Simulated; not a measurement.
# Sb2Na4Au2, PBE: a self-consistent calculation at fixed positions

Program: an electronic-structure code (development build), plane waves with its own PAW datasets. The cell is a crystal's, with a point defect. It was generated, and needn't be a real material.

## Input

Lengths are in Å, energies in eV and positions fractional. Keys for the starting density, mixing and convergence are left out.

```yaml
crystal:
  lattice:
    - [4.622398, 3.71138, -0.065561]
    - [4.666087, -3.764988, -0.077885]
    - [0.090297, -0.00952, -5.867751]
  atoms:
    - { symbol: Sb, position: [0.212752, 0.723564, 0.775321] }
    - { symbol: Na, position: [0.842946, 0.194944, 0.278579] }
    - { symbol: Au, position: [0.499742, 0.518767, 0.942265] }
    - { symbol: Au, position: [0.463879, 0.494821, 0.516738] }
    - { symbol: Na, position: [0.701789, 0.042926, 0.712727] }
    - { symbol: Sb, position: [0.366571, 0.04988, 0.246826] }
    - { symbol: Na, position: [0.94708, 0.711632, 0.245399] }
    - { symbol: Na, position: [0.005213, 0.33145, 0.768321] }
kpoints:
  mp_grid: { grid: [3, 3, 3], shift: [0.5, 0.5, 0.0] }
magnetization:
  spin_polarized: false
scf:
  occupations: { method: fermi_dirac, width: 0.0157 }
  lower_state_search: "off"
hamiltonian:
  pseudopotentials: { kind: paw }
  xc: pbe
basis:
  ecutwfc: 420
```

## Result

- Free energy: -45210.1936 eV per cell, -5651.2742 eV per atom (its zero depends on the PAW datasets)
- Energy extrapolated to zero smearing: -45210.1907 eV per cell
- Valence electrons: 104
- k-points at the start of the run: 14
- Spin: not polarised

Electrons near each atom are the smooth valence density's integral over a sphere (radii in Å: Sb 1.40, Na 1.40, Au 1.40). The spheres may overlap, only waves up to 11 Å⁻¹ are summed, and the values aren't ionic charges.

| Atom | Electrons |
|---|---|
| Sb 1 | 13.87 |
| Na 2 | 8.40 |
| Au 3 | 18.27 |
| Au 4 | 18.02 |
| Na 5 | 8.30 |
| Sb 6 | 12.94 |
| Na 7 | 8.23 |
| Na 8 | 8.32 |

Long-wave Fourier components of the smooth valence density, as the integral over the cell of the density times exp(-iG·r), in electrons:

| h k l | d, Å | Re | Im |
|---|---|---|---|
| 0 0 1 | 5.866 | -0.84 | 7.32 |
| 0 1 0 | 5.856 | -18.4 | 1.10 |
| 1 0 0 | 5.790 | -20.7 | -8.90 |
| 1 1 0 | 4.642 | 29.8 | 6.56 |
| 0 1 1 | 4.190 | -7.85 | -11.5 |
| 1 0 1 | 4.156 | 6.27 | -3.79 |
| 0 1 -1 | 4.100 | 4.35 | 21.2 |
| 1 0 -1 | 4.086 | -2.95 | 1.16 |
| 1 -1 0 | 3.738 | 1.71 | 4.99 |
| 1 1 1 | 3.696 | -6.42 | 11.4 |
| 1 1 -1 | 3.587 | 4.54 | -23.5 |
| 1 -1 -1 | 3.157 | 20.4 | 0.04 |
| 1 -1 1 | 3.148 | -22.2 | -6.03 |
| 0 0 2 | 2.933 | -22.2 | 8.05 |

This state isn't known to be the ground state.
